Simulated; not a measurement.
# BiPd4O8Li2, PBE: a self-consistent calculation at fixed positions

Program: an electronic-structure code (development build), plane waves with its own PAW datasets. The cell is a crystal's, with a point defect. It was generated, and needn't be a real material.

## Input

Lengths are in Å, energies in eV and positions fractional. Keys for the starting density, mixing and convergence are left out.

```yaml
crystal:
  lattice:
    - [6.730852, -0.1667, -0.035351]
    - [-0.1667, 6.774951, -0.109602]
    - [-0.02228, -0.069078, 4.394296]
  atoms:
    - { symbol: Bi, position: [0.25282, 0.24378, 0.500636] }
    - { symbol: Pd, position: [0.994758, 0.993774, 0.001107] }
    - { symbol: Pd, position: [0.499185, 0.997009, 0.992554] }
    - { symbol: Pd, position: [0.501051, 0.4952, 0.001411] }
    - { symbol: Pd, position: [0.999754, 0.510911, 0.996724] }
    - { symbol: O, position: [0.247024, 0.984725, 0.223466] }
    - { symbol: O, position: [0.524673, 0.24534, 0.236238] }
    - { symbol: O, position: [0.248097, 0.520821, 0.237147] }
    - { symbol: O, position: [0.974257, 0.256369, 0.229041] }
    - { symbol: O, position: [0.748869, 0.021931, 0.771894] }
    - { symbol: O, position: [0.024877, 0.750263, 0.764895] }
    - { symbol: O, position: [0.743619, 0.479701, 0.760738] }
    - { symbol: O, position: [0.485249, 0.747751, 0.76454] }
    - { symbol: Li, position: [0.74556, 0.257311, 0.510109] }
    - { symbol: Li, position: [0.245783, 0.747575, 0.506486] }
kpoints:
  mp_grid: { grid: [3, 3, 4], shift: [0.5, 0.5, 0.0] }
magnetization:
  spin_polarized: false
scf:
  occupations: { method: fermi_dirac, width: 0.0809 }
  lower_state_search: "off"
hamiltonian:
  pseudopotentials: { kind: paw }
  xc: pbe
basis:
  ecutwfc: 420
```

## Result

- Free energy: -45228.3516 eV per cell, -3015.2234 eV per atom (its zero depends on the PAW datasets)
- Energy extrapolated to zero smearing: -45228.2078 eV per cell
- Valence electrons: 141
- k-points at the start of the run: 19
- Spin: not polarised

Electrons near each atom are the smooth valence density's integral over a sphere (radii in Å: Bi 1.40, Pd 1.40, O 0.95, Li 1.40). The spheres may overlap, only waves up to 11 Å⁻¹ are summed, and the values aren't ionic charges.

| Atom | Electrons |
|---|---|
| Bi 1 | 12.89 |
| Pd 2 | 17.74 |
| Pd 3 | 17.79 |
| Pd 4 | 17.57 |
| Pd 5 | 17.65 |
| O 6 | 5.76 |
| O 7 | 5.72 |
| O 8 | 5.70 |
| O 9 | 5.67 |
| O 10 | 5.59 |
| O 11 | 5.61 |
| O 12 | 5.58 |
| O 13 | 5.57 |
| Li 14 | 3.88 |
| Li 15 | 3.73 |

Long-wave Fourier components of the smooth valence density, as its integral over the cell times exp(-iG·r), in electrons:

| h k l | d, Å | Re | Im |
|---|---|---|---|
| 0 1 0 | 6.766 | 0.21 | -11.3 |
| 1 0 0 | 6.724 | -0.39 | -11.7 |
| 1 -1 0 | 4.892 | 0.79 | -2.34 |
| 1 1 0 | 4.655 | -0.78 | 1.83 |
| 0 0 1 | 4.392 | 46.5 | 1.19 |
| 0 1 -1 | 3.740 | 17.7 | 10.1 |
| 1 0 -1 | 3.697 | 17.1 | 10.3 |
| 1 0 1 | 3.658 | -16.2 | 8.79 |
| 0 1 1 | 3.631 | -16.4 | 10.6 |
| 0 2 0 | 3.383 | 36.4 | -0.50 |
| 2 0 0 | 3.362 | 36.3 | -0.34 |
| 1 -1 1 | 3.293 | -5.05 | -0.92 |
| 1 -1 -1 | 3.244 | -5.02 | -0.01 |
| 1 1 -1 | 3.244 | 4.92 | 2.09 |

This state isn't known to be the ground state.
